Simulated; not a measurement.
# Mn3O8Cd2, a composed functional: a self-consistent calculation at fixed positions

Program: an electronic-structure code (development build), plane waves with its own PAW datasets. The cell is a slab in vacuum. It was generated, and needn't be a real material.

## Input

Lengths are in Å, energies in eV and positions fractional. Keys for the starting density, mixing and convergence are left out.

```yaml
crystal:
  lattice:
    - [4.835038, 0.0, 0.0]
    - [1.599827, -5.962107, 0.0]
    - [0.0, 0.0, 12.619476]
  atoms:
    - { symbol: Mn, position: [0.087707, 0.758119, 0.18153] }
    - { symbol: Mn, position: [0.14283, 0.541245, 0.373836] }
    - { symbol: O, position: [0.130954, 0.021808, 0.111796] }
    - { symbol: O, position: [0.902579, 0.779758, 0.048466] }
    - { symbol: Mn, position: [0.537787, 0.900238, 0.079074] }
    - { symbol: O, position: [0.683236, 0.927705, 0.22218] }
    - { symbol: O, position: [0.453554, 0.650971, 0.139359] }
    - { symbol: O, position: [0.526117, 0.407241, 0.35128] }
    - { symbol: O, position: [0.608968, 0.157194, 0.011845] }
    - { symbol: Cd, position: [0.496266, 0.989056, 0.378432] }
    - { symbol: Cd, position: [0.734483, 0.325683, 0.197842] }
    - { symbol: O, position: [0.203577, 0.822182, 0.328702] }
    - { symbol: O, position: [0.042945, 0.4963, 0.23158] }
kpoints:
  mp_grid: { grid: [4, 3, 1], shift: [0.0, 0.5, 0.0] }
magnetization:
  spin_polarized: false
scf:
  occupations: { method: fermi_dirac, width: 0.0117 }
  lower_state_search: "off"
hamiltonian:
  pseudopotentials: { kind: paw }
  xc: { exchange: r2scan, correlation: pbe }
basis:
  ecutwfc: 500
```

## Result

- Free energy: -32780.7751 eV per cell, -2521.5981 eV per atom (its zero depends on the PAW datasets)
- Energy extrapolated to zero smearing: -32780.7727 eV per cell
- Valence electrons: 133
- k-points at the start of the run: 7
- Spin: not polarised

Electrons near each atom are the smooth valence density's integral over a sphere (radii in Å: Mn 1.40, O 0.95, Cd 1.40). The spheres may overlap, only waves up to 11 Å⁻¹ are summed, and the values aren't ionic charges.

| Atom | Electrons |
|---|---|
| Mn 1 | 15.99 |
| Mn 2 | 14.87 |
| O 3 | 5.59 |
| O 4 | 5.63 |
| Mn 5 | 15.63 |
| O 6 | 5.66 |
| O 7 | 5.72 |
| O 8 | 5.59 |
| O 9 | 5.42 |
| Cd 10 | 18.64 |
| Cd 11 | 18.64 |
| O 12 | 5.67 |
| O 13 | 5.75 |

Long-wave Fourier components of the smooth valence density, as its integral over the cell times exp(-iG·r), in electrons:

| h k l | d, Å | Re | Im |
|---|---|---|---|
| 0 0 1 | 12.620 | 16.4 | -94.6 |
| 0 0 2 | 6.310 | -20.7 | -9.17 |
| 0 1 0 | 5.962 | 11.7 | 18.7 |
| 0 1 1 | 5.391 | 23.9 | 6.03 |
| 0 1 -1 | 5.391 | -1.24 | 7.05 |
| 1 0 0 | 4.670 | -13.9 | 3.01 |
| 1 0 1 | 4.380 | 2.89 | 20.9 |
| 1 0 -1 | 4.380 | 1.25 | 12.7 |
| 0 1 2 | 4.333 | 24.9 | -3.41 |
| 0 1 -2 | 4.333 | 9.80 | 8.09 |
| 1 1 0 | 4.250 | -3.60 | 17.6 |
| 0 0 3 | 4.207 | 2.34 | -24.1 |
| 1 1 1 | 4.027 | 19.3 | -8.40 |
| 1 1 -1 | 4.027 | -0.88 | 0.40 |

This state isn't known to be the ground state.
